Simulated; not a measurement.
# Se6NaBiCs2, BLYP: a self-consistent calculation at fixed positions

Program: an electronic-structure code (development build), plane waves with its own PAW datasets. The cell is a known structure type with other elements put in, then strained and with its atoms displaced. It was generated, and needn't be a real material.

## Input

Lengths are in Å, energies in eV and positions fractional. Keys for the starting density, mixing and convergence are left out.

```yaml
crystal:
  lattice:
    - [-0.238389, 4.953699, 4.874243]
    - [4.946852, -0.14052, 4.776374]
    - [5.102691, 5.011668, -0.296358]
  atoms:
    - { symbol: Se, position: [0.761336, 0.250228, 0.231781] }
    - { symbol: Se, position: [0.236762, 0.753517, 0.227905] }
    - { symbol: Se, position: [0.263282, 0.749738, 0.765508] }
    - { symbol: Se, position: [0.770922, 0.232742, 0.764128] }
    - { symbol: Se, position: [0.23972, 0.240316, 0.756589] }
    - { symbol: Se, position: [0.752696, 0.760355, 0.243677] }
    - { symbol: Na, position: [0.498411, 0.499465, 0.509656] }
    - { symbol: Bi, position: [0.006999, 7.3e-05, 0.982445] }
    - { symbol: Cs, position: [0.252154, 0.244789, 0.260418] }
    - { symbol: Cs, position: [0.741073, 0.760437, 0.750139] }
kpoints:
  mp_grid: { grid: [3, 3, 3], shift: [0.0, 0.0, 0.0] }
magnetization:
  spin_polarized: false
scf:
  occupations: { method: fermi_dirac }
  lower_state_search: "off"
hamiltonian:
  pseudopotentials: { kind: paw }
  xc: blyp
basis:
  ecutwfc: 420
```

## Result

- Free energy: -58171.2322 eV per cell, -5817.1232 eV per atom (its zero depends on the PAW datasets)
- Energy extrapolated to zero smearing: -58171.1175 eV per cell
- Valence electrons: 138
- k-points at the start of the run: 14
- Spin: not polarised

Electrons near each atom are the smooth valence density's integral over a sphere (radii in Å: Se 1.40, Na 1.40, Bi 1.40, Cs 1.40). The spheres may overlap, only waves up to 11 Å⁻¹ are summed, and the values aren't ionic charges.

| Atom | Electrons |
|---|---|
| Se 1 | 14.99 |
| Se 2 | 15.10 |
| Se 3 | 15.14 |
| Se 4 | 15.23 |
| Se 5 | 15.17 |
| Se 6 | 15.05 |
| Na 7 | 8.63 |
| Bi 8 | 13.53 |
| Cs 9 | 6.74 |
| Cs 10 | 6.74 |

Long-wave Fourier components of the smooth valence density, as its integral over the cell times exp(-iG·r), in electrons:

| h k l | d, Å | Re | Im |
|---|---|---|---|
| 0 0 1 | 6.033 | 11.2 | 1.98 |
| 1 0 0 | 5.936 | 7.79 | -0.66 |
| 0 1 0 | 5.789 | 8.36 | 0.02 |
| 1 1 1 | 5.575 | 13.5 | 1.18 |
| 0 1 1 | 5.131 | 35.0 | 2.97 |
| 1 0 1 | 5.049 | 35.4 | -0.77 |
| 1 1 0 | 4.959 | 34.9 | -2.65 |
| 1 0 -1 | 3.714 | 0.67 | -0.21 |
| 1 -1 0 | 3.633 | 0.75 | 4.08 |
| 0 1 -1 | 3.612 | 0.58 | -1.05 |
| 1 1 2 | 3.566 | 1.48 | 0.66 |
| 2 1 1 | 3.469 | 0.45 | -5.06 |
| 1 2 1 | 3.434 | -0.10 | 3.15 |
| 1 -1 -1 | 3.154 | 1.31 | -1.59 |

This state isn't known to be the ground state.
